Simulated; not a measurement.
# C8Sc6Pt2, PBE: a self-consistent calculation at fixed positions

Program: an electronic-structure code (development build), plane waves with its own PAW datasets. The cell is a known structure type with other elements put in, then strained and with its atoms displaced. It was generated, and needn't be a real material.

## Input

Lengths are in Å, energies in eV and positions fractional. Keys for the starting density, mixing and convergence are left out.

```yaml
crystal:
  lattice:
    - [5.489962, 0.006158, 0.010436]
    - [2.738243, -6.037988, -0.017872]
    - [1.510581, -0.018572, -5.272269]
  atoms:
    - { symbol: C, position: [0.307292, 0.274601, 0.921019] }
    - { symbol: C, position: [0.423946, 0.258781, 0.070451] }
    - { symbol: C, position: [0.68095, 0.747975, 0.082665] }
    - { symbol: C, position: [0.554639, 0.711631, 0.945398] }
    - { symbol: Sc, position: [0.302184, 0.380545, 0.500191] }
    - { symbol: Sc, position: [0.690997, 0.601443, 0.49958] }
    - { symbol: Sc, position: [0.75862, 0.970491, 0.768442] }
    - { symbol: Sc, position: [0.209942, 0.015427, 0.253136] }
    - { symbol: C, position: [0.057272, 0.741973, 0.394247] }
    - { symbol: C, position: [0.213815, 0.737258, 0.576399] }
    - { symbol: C, position: [0.927675, 0.277538, 0.604575] }
    - { symbol: C, position: [0.767389, 0.24933, 0.428078] }
    - { symbol: Pt, position: [0.293503, 0.989305, 0.751388] }
    - { symbol: Pt, position: [0.717031, 0.02574, 0.275292] }
    - { symbol: Sc, position: [0.233111, 0.611818, 0.960474] }
    - { symbol: Sc, position: [0.844564, 0.36483, 0.008678] }
kpoints:
  mp_grid: { grid: [4, 3, 4], shift: [0.5, 0.5, 0.0] }
magnetization:
  spin_polarized: false
scf:
  occupations: { method: fermi_dirac }
  lower_state_search: "off"
hamiltonian:
  pseudopotentials: { kind: paw }
  xc: pbe
basis:
  ecutwfc: 420
```

## Result

- Free energy: -39869.9230 eV per cell, -2491.8702 eV per atom (its zero depends on the PAW datasets)
- Energy extrapolated to zero smearing: -39869.8263 eV per cell
- Valence electrons: 134
- k-points at the start of the run: 24
- Spin: not polarised

Electrons near each atom are the smooth valence density's integral over a sphere (radii in Å: C 1.06, Sc 1.40, Pt 1.40). The spheres may overlap, only waves up to 11 Å⁻¹ are summed, and the values aren't ionic charges.

| Atom | Electrons |
|---|---|
| C 1 | 4.87 |
| C 2 | 4.81 |
| C 3 | 4.48 |
| C 4 | 4.59 |
| Sc 5 | 10.11 |
| Sc 6 | 10.08 |
| Sc 7 | 10.14 |
| Sc 8 | 10.17 |
| C 9 | 4.08 |
| C 10 | 4.16 |
| C 11 | 4.02 |
| C 12 | 4.26 |
| Pt 13 | 17.41 |
| Pt 14 | 17.57 |
| Sc 15 | 10.26 |
| Sc 16 | 10.09 |

Long-wave Fourier components of the smooth valence density, as its integral over the cell times exp(-iG·r), in electrons:

| h k l | d, Å | Re | Im |
|---|---|---|---|
| 0 1 0 | 6.041 | 19.3 | -2.44 |
| 0 0 1 | 5.275 | -0.96 | 1.54 |
| 1 0 0 | 4.846 | -5.89 | -1.28 |
| 1 1 0 | 4.831 | -1.36 | -0.81 |
| 1 1 1 | 4.120 | 11.8 | -5.70 |
| 1 0 1 | 4.113 | 14.7 | -4.93 |
| 0 1 1 | 3.989 | -5.82 | -1.36 |
| 0 1 -1 | 3.958 | 4.44 | 2.05 |
| 1 -1 0 | 3.209 | -4.06 | 3.58 |
| 1 2 0 | 3.196 | -1.65 | 3.64 |
| 1 0 -1 | 3.196 | -14.2 | -0.64 |
| 1 1 -1 | 3.183 | -11.2 | 0.25 |
| 0 2 0 | 3.021 | 17.5 | -0.60 |
| 1 2 1 | 2.968 | -5.58 | -7.14 |

This state isn't known to be the ground state.
